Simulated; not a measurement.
# Eu2Ir4, a composed functional: a self-consistent calculation at fixed positions

Program: an electronic-structure code (development build), plane waves with its own PAW datasets. The cell is a known structure type with other elements put in, at an estimated volume. It was generated, and needn't be a real material.

## Input

Lengths are in Å, energies in eV and positions fractional. Keys for the starting density, mixing and convergence are left out.

```yaml
crystal:
  lattice:
    - [0.0, 3.967805, 3.967805]
    - [3.967805, 0.0, 3.967805]
    - [3.967805, 3.967805, 0.0]
  atoms:
    - { symbol: Eu, position: [0.0, 0.0, 0.0] }
    - { symbol: Eu, position: [0.25, 0.25, 0.25] }
    - { symbol: Ir, position: [0.625, 0.625, 0.625] }
    - { symbol: Ir, position: [0.125, 0.625, 0.625] }
    - { symbol: Ir, position: [0.625, 0.625, 0.125] }
    - { symbol: Ir, position: [0.625, 0.125, 0.625] }
kpoints:
  mp_grid: { grid: [4, 4, 4], shift: [0.0, 0.0, 0.0] }
magnetization:
  spin_polarized: false
scf:
  occupations: { method: fermi_dirac }
hamiltonian:
  pseudopotentials: { kind: paw }
  xc: { exchange: r2scan, correlation: pbesol }
basis:
  ecutwfc: 500
```

## Result

- Free energy: -65419.1984 eV per cell, -10903.1997 eV per atom (its zero depends on the PAW datasets)
- Energy extrapolated to zero smearing: -65419.0734 eV per cell
- Valence electrons: 102
- k-points at the start of the run: 36 (the crystal's symmetry wasn't imposed)
- Spin: not polarised

Electrons near each atom are the smooth valence density's integral over a sphere (radii in Å: Eu 1.40, Ir 1.40). The spheres may overlap, only waves up to 11 Å⁻¹ are summed, and the values aren't ionic charges.

| Atom | Electrons |
|---|---|
| Eu 1 | 14.64 |
| Eu 2 | 14.64 |
| Ir 3 | 15.87 |
| Ir 4 | 15.87 |
| Ir 5 | 15.87 |
| Ir 6 | 15.87 |

Long-wave Fourier components of the smooth valence density, as its integral over the cell times exp(-iG·r), in electrons:

| h k l | d, Å | Re | Im |
|---|---|---|---|
| 0 0 1 | 4.582 | -6.20 | 6.20 |
| 0 1 0 | 4.582 | -6.20 | 6.19 |
| 1 0 0 | 4.582 | -6.19 | 6.20 |
| 1 1 1 | 4.582 | -6.20 | -6.20 |
| 0 1 -1 | 2.806 | 17.7 | 0.00 |
| 1 0 -1 | 2.806 | 17.7 | 0.00 |
| 1 1 2 | 2.806 | 17.7 | 0.00 |
| 1 2 1 | 2.806 | 17.7 | 0.00 |
| 1 -1 0 | 2.806 | 17.7 | 0.00 |
| 2 1 1 | 2.806 | 17.7 | 0.00 |
| 0 1 2 | 2.393 | 18.4 | 18.4 |
| 0 2 1 | 2.393 | 18.4 | 18.4 |
| 1 0 2 | 2.393 | 18.4 | 18.4 |
| 1 1 -1 | 2.393 | 18.4 | -18.4 |

This state isn't known to be the ground state.
